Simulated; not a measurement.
# F6YCs2Na, HSE06: a self-consistent calculation at fixed positions

Program: an electronic-structure code (development build), plane waves with its own PAW datasets. The cell is strained, with displaced atoms. It was generated, and needn't be a real material.

## Input

Lengths are in Å, energies in eV and positions fractional. Keys for the starting density, mixing and convergence are left out.

```yaml
crystal:
  lattice:
    - [-0.054436, 4.558847, 4.533071]
    - [4.480411, 0.004075, 4.47456]
    - [4.562591, 4.582516, -0.078105]
  atoms:
    - { symbol: F, position: [0.742523, 0.257926, 0.248017] }
    - { symbol: F, position: [0.240404, 0.743884, 0.248988] }
    - { symbol: F, position: [0.224939, 0.760469, 0.732121] }
    - { symbol: F, position: [0.731705, 0.234002, 0.75518] }
    - { symbol: F, position: [0.242172, 0.243352, 0.7494] }
    - { symbol: F, position: [0.745568, 0.771913, 0.241858] }
    - { symbol: "Y", position: [0.003193, 0.012785, 0.997467] }
    - { symbol: Cs, position: [0.26957, 0.232974, 0.239959] }
    - { symbol: Cs, position: [0.763181, 0.730423, 0.733981] }
    - { symbol: Na, position: [0.513322, 0.508495, 0.490123] }
kpoints:
  mp_grid: { grid: [2, 2, 2], shift: [0, 0, 0] }
magnetization:
  spin_polarized: false
scf:
  occupations: { method: fermi_dirac, width: 0.0172 }
hamiltonian:
  pseudopotentials: { kind: paw }
  xc: hse06
basis:
  ecutwfc: 420
```

## Result

The hybrid ran on the mesh above. Its free energy and density were then corrected to a 4×4×4 mesh, by adding the change that a PBE run showed between the two meshes.

- Free energy: -21554.5850 eV per cell, -2155.4585 eV per atom (its zero depends on the PAW datasets)
- Valence electrons: 80
- k-points at the start of the run: 8
- Spin: not polarised

Electrons near each atom are the smooth valence density's integral over a sphere (radii in Å: F 0.96, Y 1.40, Cs 1.40, Na 1.40). The spheres may overlap, only waves up to 11 Å⁻¹ are summed, and the values aren't ionic charges.

| Atom | Electrons |
|---|---|
| F 1 | 6.74 |
| F 2 | 6.74 |
| F 3 | 6.73 |
| F 4 | 6.73 |
| F 5 | 6.75 |
| F 6 | 6.74 |
| Y 7 | 8.80 |
| Cs 8 | 6.70 |
| Cs 9 | 6.70 |
| Na 10 | 8.43 |

Long-wave Fourier components of the smooth valence density, as its integral over the cell times exp(-iG·r), in electrons:

| h k l | d, Å | Re | Im |
|---|---|---|---|
| 0 0 1 | 5.329 | -0.20 | -0.40 |
| 1 0 0 | 5.292 | 0.39 | 0.60 |
| 1 1 1 | 5.208 | -0.18 | -0.15 |
| 0 1 0 | 5.201 | 1.66 | -0.24 |
| 1 0 1 | 4.569 | 16.9 | 2.04 |
| 0 1 1 | 4.547 | 17.3 | -2.10 |
| 1 1 0 | 4.541 | 17.0 | 0.83 |
| 1 0 -1 | 3.263 | 7.71 | -1.91 |
| 1 1 2 | 3.232 | 8.04 | -2.20 |
| 0 1 -1 | 3.228 | 7.79 | -2.58 |
| 2 1 1 | 3.214 | 7.64 | -2.65 |
| 1 -1 0 | 3.213 | 7.67 | -2.40 |
| 1 2 1 | 3.166 | 7.20 | 1.81 |
| 0 1 2 | 2.771 | -0.82 | -0.58 |

This state isn't known to be the ground state.
